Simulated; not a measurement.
# Pb2F2Br2, r2SCAN: a self-consistent calculation at fixed positions

Program: an electronic-structure code (development build), plane waves with its own PAW datasets. The cell is a slab in vacuum. It was generated, and needn't be a real material.

## Input

Lengths are in Å, energies in eV and positions fractional. Keys for the starting density, mixing and convergence are left out.

```yaml
crystal:
  lattice:
    - [4.174964, 0.0, 0.0]
    - [-0.045588, 7.770416, 0.0]
    - [0.0, 0.0, 19.23269008]
  atoms:
    - { symbol: Pb, position: [0.485933, 0.190808, 0.55804415] }
    - { symbol: Pb, position: [0.986806, 0.809549, 0.45180406] }
    - { symbol: F, position: [0.003716, 0.008676, 0.5505507] }
    - { symbol: F, position: [0.509061, 0.992033, 0.44195586] }
    - { symbol: Br, position: [0.510424, 0.646696, 0.54553147] }
    - { symbol: Br, position: [0.986235, 0.357689, 0.44822257] }
kpoints:
  mp_grid: { grid: [4, 3, 1], shift: [0.0, 0.5, 0.0] }
magnetization:
  spin_polarized: false
scf:
  occupations: { method: fermi_dirac }
  lower_state_search: "off"
hamiltonian:
  pseudopotentials: { kind: paw }
  xc: r2scan
efield:
  axis: 3
  dipole_correction: true
basis:
  ecutwfc: 500
```

## Result

- Free energy: -31050.3948 eV per cell, -5175.0658 eV per atom (its zero depends on the PAW datasets)
- Energy extrapolated to zero smearing: -31050.3948 eV per cell
- Valence electrons: 56
- k-points at the start of the run: 7
- Spin: not polarised

Electrons near each atom are the smooth valence density's integral over a sphere (radii in Å: Pb 1.40, F 0.96, Br 1.40). The spheres may overlap, only waves up to 11 Å⁻¹ are summed, and the values aren't ionic charges.

| Atom | Electrons |
|---|---|
| Pb 1 | 11.65 |
| Pb 2 | 11.71 |
| F 3 | 6.68 |
| F 4 | 6.67 |
| Br 5 | 6.07 |
| Br 6 | 6.01 |

Long-wave Fourier components of the smooth valence density, as the integral over the cell of the density times exp(-iG·r), in electrons:

| h k l | d, Å | Re | Im |
|---|---|---|---|
| 0 0 1 | 19.233 | -52.2 | 0.18 |
| 0 0 2 | 9.616 | 41.6 | -0.27 |
| 0 1 0 | 7.770 | 14.9 | 0.10 |
| 0 1 1 | 7.205 | -9.45 | -0.27 |
| 0 1 -1 | 7.205 | -18.4 | -0.46 |
| 0 0 3 | 6.411 | -26.7 | 0.21 |
| 0 1 2 | 6.044 | 2.95 | 0.90 |
| 0 1 -2 | 6.044 | 19.2 | 1.20 |
| 0 1 3 | 4.945 | 3.54 | -1.73 |
| 0 1 -3 | 4.945 | -17.4 | -2.05 |
| 0 0 4 | 4.808 | 10.9 | -0.04 |
| 1 0 0 | 4.175 | -0.01 | 0.84 |
| 0 1 4 | 4.089 | -9.07 | 2.43 |
| 0 1 -4 | 4.089 | 13.4 | 2.72 |

This state isn't known to be the ground state.
